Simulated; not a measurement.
# Hf4Cu2Se8, a composed functional: a self-consistent calculation at fixed positions

Program: an electronic-structure code (development build), plane waves with its own PAW datasets. The cell is a known structure type with other elements put in, then strained and with its atoms displaced. It was generated, and needn't be a real material.

## Input

Lengths are in Å, energies in eV and positions fractional. Keys for the starting density, mixing and convergence are left out.

```yaml
crystal:
  lattice:
    - [-0.022526, 5.446204, 5.437081]
    - [5.467207, -0.023362, 5.437917]
    - [5.458772, 5.438605, -0.014927]
  atoms:
    - { symbol: Hf, position: [0.630411, 0.617575, 0.648955] }
    - { symbol: Hf, position: [0.154219, 0.636639, 0.632582] }
    - { symbol: Hf, position: [0.646336, 0.620861, 0.129824] }
    - { symbol: Hf, position: [0.676814, 0.122406, 0.657259] }
    - { symbol: Cu, position: [0.991165, 0.056946, 0.979099] }
    - { symbol: Cu, position: [0.254481, 0.219627, 0.241746] }
    - { symbol: Se, position: [0.361295, 0.364757, 0.341038] }
    - { symbol: Se, position: [0.426729, 0.848249, 0.874382] }
    - { symbol: Se, position: [0.358777, 0.357509, 0.921824] }
    - { symbol: Se, position: [0.874987, 0.36937, 0.87181] }
    - { symbol: Se, position: [0.861769, 0.392951, 0.366542] }
    - { symbol: Se, position: [0.873965, 0.845824, 0.885275] }
    - { symbol: Se, position: [0.367923, 0.891298, 0.346894] }
    - { symbol: Se, position: [0.866716, 0.886622, 0.356393] }
kpoints:
  mp_grid: { grid: [3, 3, 3], shift: [0.0, 0.5, 0.5] }
magnetization:
  spin_polarized: false
scf:
  occupations: { method: fermi_dirac }
  lower_state_search: "off"
hamiltonian:
  pseudopotentials: { kind: paw }
  xc: { exchange: r2scan, correlation: pbe }
basis:
  ecutwfc: 500
```

## Result

- Free energy: -120017.5744 eV per cell, -8572.6839 eV per atom (its zero depends on the PAW datasets)
- Energy extrapolated to zero smearing: -120017.4580 eV per cell
- Valence electrons: 270
- k-points at the start of the run: 14
- Spin: not polarised

Electrons near each atom are the smooth valence density's integral over a sphere (radii in Å: Hf 1.40, Cu 1.40, Se 1.40). The spheres may overlap, only waves up to 11 Å⁻¹ are summed, and the values aren't ionic charges.

| Atom | Electrons |
|---|---|
| Hf 1 | 23.84 |
| Hf 2 | 23.76 |
| Hf 3 | 23.99 |
| Hf 4 | 23.87 |
| Cu 5 | 18.92 |
| Cu 6 | 19.55 |
| Se 7 | 15.10 |
| Se 8 | 15.29 |
| Se 9 | 15.50 |
| Se 10 | 15.67 |
| Se 11 | 15.40 |
| Se 12 | 15.56 |
| Se 13 | 15.50 |
| Se 14 | 15.09 |

Long-wave Fourier components of the smooth valence density, as its integral over the cell times exp(-iG·r), in electrons:

| h k l | d, Å | Re | Im |
|---|---|---|---|
| 0 1 0 | 6.315 | -13.6 | 9.94 |
| 1 0 0 | 6.313 | -11.7 | 23.2 |
| 0 0 1 | 6.302 | 1.29 | 13.7 |
| 1 1 1 | 6.279 | -27.9 | -0.49 |
| 0 1 1 | 5.474 | -7.95 | -8.74 |
| 1 0 1 | 5.454 | -16.5 | 5.66 |
| 1 1 0 | 5.445 | -0.55 | -10.1 |
| 1 -1 0 | 3.875 | 32.8 | 8.71 |
| 1 0 -1 | 3.865 | 33.3 | -0.76 |
| 0 1 -1 | 3.859 | 30.8 | -5.46 |
| 1 2 1 | 3.855 | 31.0 | -10.8 |
| 1 1 2 | 3.853 | 28.7 | -9.28 |
| 2 1 1 | 3.848 | 29.3 | -4.14 |
| 1 -1 -1 | 3.305 | 58.4 | 46.8 |

This state isn't known to be the ground state.
